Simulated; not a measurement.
# TiMnF3, PBEsol with spin-orbit coupling: a self-consistent calculation at fixed positions

Program: an electronic-structure code (development build), plane waves with its own PAW datasets. The cell is a known structure type with other elements put in, at an estimated volume. It was generated, and needn't be a real material.

## Input

Lengths are in Å, energies in eV and positions fractional. Keys for the starting density, mixing and convergence are left out.

```yaml
crystal:
  lattice:
    - [3.70713351, 0.0, 0.0]
    - [0.0, 3.70713351, 0.0]
    - [0.0, 0.0, 3.70713351]
  atoms:
    - { symbol: Ti, position: [0.5, 0.5, 0.5], spin: 1, spin_axis: [0.0, 0.0, 1.0] }
    - { symbol: Mn, position: [0.0, 0.0, 0.0], spin: -4.5, spin_axis: [0.0, 0.0, 1.0] }
    - { symbol: F, position: [0.5, 0.5, 0.0] }
    - { symbol: F, position: [0.0, 0.5, 0.5] }
    - { symbol: F, position: [0.5, 0.0, 0.5] }
kpoints:
  mp_grid: { grid: [5, 5, 5], shift: [0.0, 0.0, 0.0] }
magnetization:
  noncollinear: true
  spin_orbit: true
scf:
  occupations: { method: fermi_dirac }
hamiltonian:
  pseudopotentials: { kind: paw_fr }
  xc: pbesol
basis:
  ecutwfc: 420
```

## Result

- Free energy: -8742.6185 eV per cell, -1748.5237 eV per atom (its zero depends on the PAW datasets)
- Energy extrapolated to zero smearing: -8742.5290 eV per cell
- Valence electrons: 48
- k-points at the start of the run: 18
- Spin: spinor wavefunctions
- Total spin moment of the cell: about (0.0, 0.0, -3.0) μB

Electrons near each atom are the smooth valence density's integral over a sphere (radii in Å: Ti 1.40, Mn 1.40, F 0.96). The spheres may overlap, only waves up to 11 Å⁻¹ are summed, and the values aren't ionic charges. The spin moments are the program's own, under a smooth weight round each atom that overlaps its neighbours', so an atom can show some of a neighbour's spin and they needn't add up to the total.

| Atom | Electrons | Spin moment (x, y, z), μB |
|---|---|---|
| Ti 1 | 13.08 | 0.00, 0.00, 1.08 |
| Mn 2 | 13.95 | 0.00, 0.00, -3.73 |
| F 3 | 6.84 | 0.00, 0.00, 0.12 |
| F 4 | 6.84 | 0.00, 0.00, 0.12 |
| F 5 | 6.84 | 0.00, 0.00, 0.12 |

Long-wave Fourier components of the smooth valence density, as its integral over the cell times exp(-iG·r), in electrons:

| h k l | d, Å | Re | Im |
|---|---|---|---|
| 0 0 1 | 3.707 | -2.76 | 0.00 |
| 0 1 0 | 3.707 | -2.76 | 0.00 |
| 1 0 0 | 3.707 | -2.76 | 0.00 |
| 0 1 1 | 2.621 | 11.2 | 0.00 |
| 0 1 -1 | 2.621 | 11.2 | 0.00 |
| 1 0 1 | 2.621 | 11.2 | 0.00 |
| 1 0 -1 | 2.621 | 11.2 | 0.00 |
| 1 1 0 | 2.621 | 11.2 | 0.00 |
| 1 -1 0 | 2.621 | 11.2 | 0.00 |
| 1 1 1 | 2.140 | 15.6 | 0.00 |
| 1 1 -1 | 2.140 | 15.6 | 0.00 |
| 1 -1 1 | 2.140 | 15.6 | 0.00 |
| 1 -1 -1 | 2.140 | 15.6 | 0.00 |
| 0 0 2 | 1.854 | 22.5 | 0.00 |

This state isn't known to be the ground state.
